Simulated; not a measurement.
# In2Bi4S8Br2, r2SCAN: a self-consistent calculation at fixed positions

Program: an electronic-structure code (development build), plane waves with its own PAW datasets. The cell is a known structure type with other elements put in, at an estimated volume. It was generated, and needn't be a real material.

## Input

Lengths are in Å, energies in eV and positions fractional. Keys for the starting density, mixing and convergence are left out.

```yaml
crystal:
  lattice:
    - [0.0, 3.976059, 0.0]
    - [10.066755, -1.98803, 0.0]
    - [-4.614355, 1.98803, -10.190029]
  atoms:
    - { symbol: In, position: [0.8375, 0.1126, 0.4376] }
    - { symbol: In, position: [0.1625, 0.8874, 0.5624] }
    - { symbol: Bi, position: [0.20117, 0.30474, 0.9024] }
    - { symbol: Bi, position: [0.79883, 0.69526, 0.0976] }
    - { symbol: Bi, position: [0.5478, 0.3252, 0.2296] }
    - { symbol: Bi, position: [0.4522, 0.6748, 0.7704] }
    - { symbol: S, position: [0.2851, 0.9169, 0.3467] }
    - { symbol: S, position: [0.7149, 0.0831, 0.6533] }
    - { symbol: S, position: [0.5941, 0.1646, 0.9764] }
    - { symbol: S, position: [0.4059, 0.8354, 0.0236] }
    - { symbol: S, position: [0.1784, 0.5019, 0.1451] }
    - { symbol: S, position: [0.8216, 0.4981, 0.8549] }
    - { symbol: S, position: [0.9592, 0.1366, 0.2182] }
    - { symbol: S, position: [0.0408, 0.8634, 0.7818] }
    - { symbol: Br, position: [0.3964, 0.3278, 0.535] }
    - { symbol: Br, position: [0.6036, 0.6722, 0.465] }
kpoints:
  mp_grid: { grid: [5, 2, 2], shift: [0.5, 0.0, 0.0] }
magnetization:
  spin_polarized: false
scf:
  occupations: { method: gaussian, width: 0.1442 }
  lower_state_search: "off"
hamiltonian:
  pseudopotentials: { kind: paw }
  xc: r2scan
basis:
  ecutwfc: 500
```

## Result

- Free energy: -73709.6852 eV per cell, -4606.8553 eV per atom (its zero depends on the PAW datasets)
- Energy extrapolated to zero smearing: -73709.6852 eV per cell
- Valence electrons: 148
- k-points at the start of the run: 12
- Spin: not polarised

Electrons near each atom are the smooth valence density's integral over a sphere (radii in Å: In 1.40, Bi 1.40, S 1.32, Br 1.40). The spheres may overlap, only waves up to 11 Å⁻¹ are summed, and the values aren't ionic charges.

| Atom | Electrons |
|---|---|
| In 1 | 11.33 |
| In 2 | 11.33 |
| Bi 3 | 12.62 |
| Bi 4 | 12.62 |
| Bi 5 | 12.63 |
| Bi 6 | 12.63 |
| S 7 | 5.31 |
| S 8 | 5.31 |
| S 9 | 5.25 |
| S 10 | 5.25 |
| S 11 | 5.28 |
| S 12 | 5.28 |
| S 13 | 5.26 |
| S 14 | 5.26 |
| Br 15 | 6.12 |
| Br 16 | 6.12 |

Long-wave Fourier components of the smooth valence density, as its integral over the cell times exp(-iG·r), in electrons:

| h k l | d, Å | Re | Im |
|---|---|---|---|
| 0 0 1 | 10.190 | 4.95 | 0.00 |
| 0 1 0 | 9.170 | 2.01 | 0.00 |
| 0 1 -1 | 8.876 | -10.4 | 0.00 |
| 0 1 1 | 5.740 | -36.0 | 0.00 |
| 0 1 -2 | 5.525 | -3.53 | 0.00 |
| 0 0 2 | 5.095 | 4.44 | 0.00 |
| 0 2 -1 | 5.029 | -14.0 | 0.00 |
| 0 2 0 | 4.585 | -24.3 | 0.00 |
| 0 2 -2 | 4.438 | -2.67 | 0.00 |
| 1 0 0 | 3.880 | -7.39 | 0.00 |
| 1 -1 1 | 3.880 | -7.39 | 0.00 |
| 0 1 2 | 3.833 | 25.6 | 0.00 |
| 1 0 1 | 3.757 | 11.7 | 0.00 |
| 1 -1 0 | 3.757 | 11.7 | 0.00 |

This state isn't known to be the ground state.
